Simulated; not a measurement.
# SnCs2I6, r2SCAN: a self-consistent calculation at fixed positions

Program: an electronic-structure code (development build), plane waves with its own PAW datasets. The cell is strained, with displaced atoms. It was generated, and needn't be a real material.

## Input

Lengths are in Å, energies in eV and positions fractional. Keys for the starting density, mixing and convergence are left out.

```yaml
crystal:
  lattice:
    - [0.131926, 5.841491, 5.804314]
    - [5.850299, 0.079985, 5.856256]
    - [5.923336, 5.96647, 0.006947]
  atoms:
    - { symbol: Sn, position: [0.974063, 0.016527, 0.00478] }
    - { symbol: Cs, position: [0.243581, 0.277484, 0.209545] }
    - { symbol: Cs, position: [0.738325, 0.760983, 0.771463] }
    - { symbol: I, position: [0.767052, 0.224845, 0.247577] }
    - { symbol: I, position: [0.270052, 0.746479, 0.227529] }
    - { symbol: I, position: [0.207694, 0.746232, 0.766919] }
    - { symbol: I, position: [0.769253, 0.233888, 0.731188] }
    - { symbol: I, position: [0.299976, 0.247004, 0.706721] }
    - { symbol: I, position: [0.792939, 0.765855, 0.209432] }
kpoints:
  mp_grid: { grid: [3, 3, 3], shift: [0.5, 0.0, 0.0] }
magnetization:
  spin_polarized: false
scf:
  occupations: { method: fermi_dirac }
  lower_state_search: "off"
hamiltonian:
  pseudopotentials: { kind: paw }
  xc: r2scan
basis:
  ecutwfc: 500
```

## Result

- Free energy: -62587.0151 eV per cell, -6954.1128 eV per atom (its zero depends on the PAW datasets)
- Energy extrapolated to zero smearing: -62587.0073 eV per cell
- Valence electrons: 134
- k-points at the start of the run: 14
- Spin: not polarised

Electrons near each atom are the smooth valence density's integral over a sphere (radii in Å: Sn 1.40, Cs 1.40, I 1.40). The spheres may overlap, only waves up to 11 Å⁻¹ are summed, and the values aren't ionic charges.

| Atom | Electrons |
|---|---|
| Sn 1 | 12.19 |
| Cs 2 | 6.67 |
| Cs 3 | 6.68 |
| I 4 | 15.14 |
| I 5 | 15.09 |
| I 6 | 15.11 |
| I 7 | 15.10 |
| I 8 | 15.06 |
| I 9 | 15.21 |

Long-wave Fourier components of the smooth valence density, as the integral over the cell of the density times exp(-iG·r), in electrons:

| h k l | d, Å | Re | Im |
|---|---|---|---|
| 1 1 1 | 6.824 | 9.12 | -0.04 |
| 0 0 1 | 6.812 | 16.8 | -0.15 |
| 0 1 0 | 6.700 | 16.4 | -0.85 |
| 1 0 0 | 6.621 | 16.5 | 2.31 |
| 1 0 1 | 5.861 | 27.8 | 0.05 |
| 1 1 0 | 5.827 | 28.9 | 14.1 |
| 0 1 1 | 5.818 | 26.9 | 9.87 |
| 1 1 2 | 4.204 | -6.29 | -1.67 |
| 0 1 -1 | 4.149 | -5.27 | 10.3 |
| 1 2 1 | 4.138 | -5.35 | -1.41 |
| 2 1 1 | 4.116 | -5.70 | 17.7 |
| 1 0 -1 | 4.096 | -2.24 | 5.88 |
| 1 -1 0 | 4.058 | -5.91 | 3.02 |
| 1 0 2 | 3.569 | 4.42 | 0.40 |

This state isn't known to be the ground state.
